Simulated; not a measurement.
# CrO2H, a composed functional: a self-consistent calculation at fixed positions

Program: an electronic-structure code (development build), plane waves with its own PAW datasets. The cell is strained, with displaced atoms. It was generated, and needn't be a real material.

## Input

Lengths are in Å, energies in eV and positions fractional. Keys for the starting density, mixing and convergence are left out.

```yaml
crystal:
  lattice:
    - [2.986707, 0.081982, -0.007233]
    - [-1.422355, 2.564684, 0.043111]
    - [-0.05822, -1.668466, 4.538944]
  atoms:
    - { symbol: Cr, position: [0.981887, 0.996868, 0.987448], spin: 3.0 }
    - { symbol: O, position: [0.614852, 0.202946, 0.794808] }
    - { symbol: O, position: [0.414416, 0.783236, 0.234675] }
    - { symbol: H, position: [0.523474, 0.987439, 0.47179] }
kpoints:
  mp_grid: { grid: [4, 4, 2], shift: [0, 0, 0] }
magnetization:
  spin_polarized: true
scf:
  occupations: { method: fermi_dirac }
hamiltonian:
  pseudopotentials: { kind: paw }
  xc:
    exchange: hjs_pbesol
    correlation: pbesol
    exx: { coeff: 0.184, omega: 0.179 }
basis:
  ecutwfc: 420
```

## Result

The hybrid ran on the mesh above. Its free energy and density were then corrected to a 7×7×4 mesh, by adding the change that a PBEsol run showed between the two meshes.

- Free energy: -4496.4577 eV per cell, -1124.1144 eV per atom (its zero depends on the PAW datasets)
- Valence electrons: 27
- k-points at the start of the run: 20
- Spin: collinear
- Total spin moment of the cell: about 3.0 μB

Electrons near each atom are the smooth valence density's integral over a sphere (radii in Å: Cr 1.40, O 0.95, H 0.66). The spheres may overlap, only waves up to 11 Å⁻¹ are summed, and the values aren't ionic charges. The spin moments are the program's own, from other spheres that don't overlap.

| Atom | Electrons | Spin moment, μB |
|---|---|---|
| Cr 1 | 14.12 | 2.31 |
| O 2 | 5.82 | 0.00 |
| O 3 | 5.83 | 0.00 |
| H 4 | 0.81 | 0.01 |

Long-wave Fourier components of the smooth valence density, as the integral over the cell of the density times exp(-iG·r), in electrons:

| h k l | d, Å | Re | Im |
|---|---|---|---|
| 0 0 1 | 4.564 | 12.6 | 0.57 |
| 1 0 0 | 2.608 | 1.39 | 1.64 |
| 0 1 -1 | 2.542 | 0.71 | -1.45 |
| 1 -1 0 | 2.496 | 1.72 | 1.66 |
| 1 0 -1 | 2.464 | 11.7 | 0.18 |
| 0 1 0 | 2.457 | 10.4 | 0.26 |
| 1 -1 1 | 2.357 | 11.4 | 0.48 |
| 0 0 2 | 2.282 | 1.24 | 2.55 |
| 1 0 1 | 2.107 | 2.52 | 2.26 |
| 1 -1 -1 | 2.054 | 2.29 | 0.19 |
| 0 1 -2 | 2.042 | 3.44 | -1.87 |
| 0 1 1 | 1.915 | 11.7 | 0.25 |
| 1 0 -2 | 1.895 | 11.4 | 0.37 |
| 1 -1 2 | 1.840 | 10.4 | -0.17 |

This state isn't known to be the ground state. The atoms' spin moments are those before the correction to the finer mesh. A hybrid can settle in a wrong state on a partly filled d or f shell, so these values are doubtful.
